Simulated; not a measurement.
# Mn2Ti2O6, LDA: a self-consistent calculation at fixed positions

Program: an electronic-structure code (development build), plane waves with its own PAW datasets. The cell is strained, with displaced atoms. It was generated, and needn't be a real material.

## Input

Lengths are in Å, energies in eV and positions fractional. Keys for the starting density, mixing and convergence are left out.

```yaml
crystal:
  lattice:
    - [2.555413, 4.525104, -0.024874]
    - [-2.664057, 4.58783, -0.012581]
    - [0.024826, -3.057679, 4.846591]
  atoms:
    - { symbol: Mn, position: [0.399578, 0.399503, 0.138995], spin: 4.5 }
    - { symbol: Mn, position: [0.560199, 0.657853, 0.874882], spin: -4.5 }
    - { symbol: Ti, position: [0.124739, 0.15617, 0.480601], spin: 1.0 }
    - { symbol: Ti, position: [0.862796, 0.854607, 0.522639], spin: -1.0 }
    - { symbol: O, position: [0.57785, 0.875355, 0.730608], spin: 0.0 }
    - { symbol: O, position: [0.186613, 0.582817, 0.697185], spin: 0.0 }
    - { symbol: O, position: [0.945789, 0.210049, 0.720608], spin: 0.0 }
    - { symbol: O, position: [0.433882, 0.955236, 0.190181], spin: 0.0 }
    - { symbol: O, position: [0.783382, 0.458958, 0.283448], spin: 0.0 }
    - { symbol: O, position: [0.084358, 0.732066, 0.260022], spin: 0.0 }
kpoints:
  mp_grid: { grid: [4, 4, 4], shift: [0.5, 0.5, 0.5] }
magnetization:
  spin_polarized: true
  magnetic_field: 34.83
scf:
  occupations: { method: fermi_dirac }
hamiltonian:
  pseudopotentials: { kind: paw }
  xc: lda
basis:
  ecutwfc: 420
```

## Result

- Free energy: -15919.5841 eV per cell, -1591.9584 eV per atom (its zero depends on the PAW datasets)
- Energy extrapolated to zero smearing: -15919.5366 eV per cell
- Valence electrons: 90
- k-points at the start of the run: 32
- Spin: collinear
- Total spin moment of the cell: about 0.1 μB

Electrons near each atom are the smooth valence density's integral over a sphere (radii in Å: Mn 1.40, Ti 1.40, O 0.95). The spheres may overlap, only waves up to 11 Å⁻¹ are summed, and the values aren't ionic charges. The spin moments are the program's own, from other spheres that don't overlap.

| Atom | Electrons | Spin moment, μB |
|---|---|---|
| Mn 1 | 14.59 | 3.38 |
| Mn 2 | 15.21 | -3.05 |
| Ti 3 | 11.49 | -0.09 |
| Ti 4 | 12.09 | -0.07 |
| O 5 | 5.66 | -0.05 |
| O 6 | 5.76 | -0.01 |
| O 7 | 5.73 | 0.00 |
| O 8 | 5.61 | 0.01 |
| O 9 | 5.71 | 0.03 |
| O 10 | 5.72 | 0.03 |

Long-wave Fourier components of the smooth valence density, as its integral over the cell times exp(-iG·r), in electrons:

| h k l | d, Å | Re | Im |
|---|---|---|---|
| 0 0 1 | 4.834 | -4.58 | -0.55 |
| 0 1 0 | 4.364 | -6.09 | 9.36 |
| 1 1 -1 | 4.356 | -6.56 | -0.77 |
| 1 0 0 | 4.272 | -5.71 | -2.44 |
| 0 1 -1 | 3.869 | -6.62 | -1.45 |
| 1 1 0 | 3.843 | -0.49 | -4.69 |
| 1 0 -1 | 3.827 | -19.0 | -3.15 |
| 1 1 -2 | 2.848 | -24.3 | 0.05 |
| 0 1 1 | 2.842 | -22.4 | 6.21 |
| 1 0 1 | 2.807 | -31.2 | -1.56 |
| 1 2 -1 | 2.653 | 20.4 | -4.19 |
| 1 -1 0 | 2.609 | 16.8 | 9.32 |
| 2 1 -1 | 2.598 | 18.2 | 2.09 |
| 0 1 -2 | 2.450 | 17.5 | -2.69 |

This state isn't known to be the ground state.
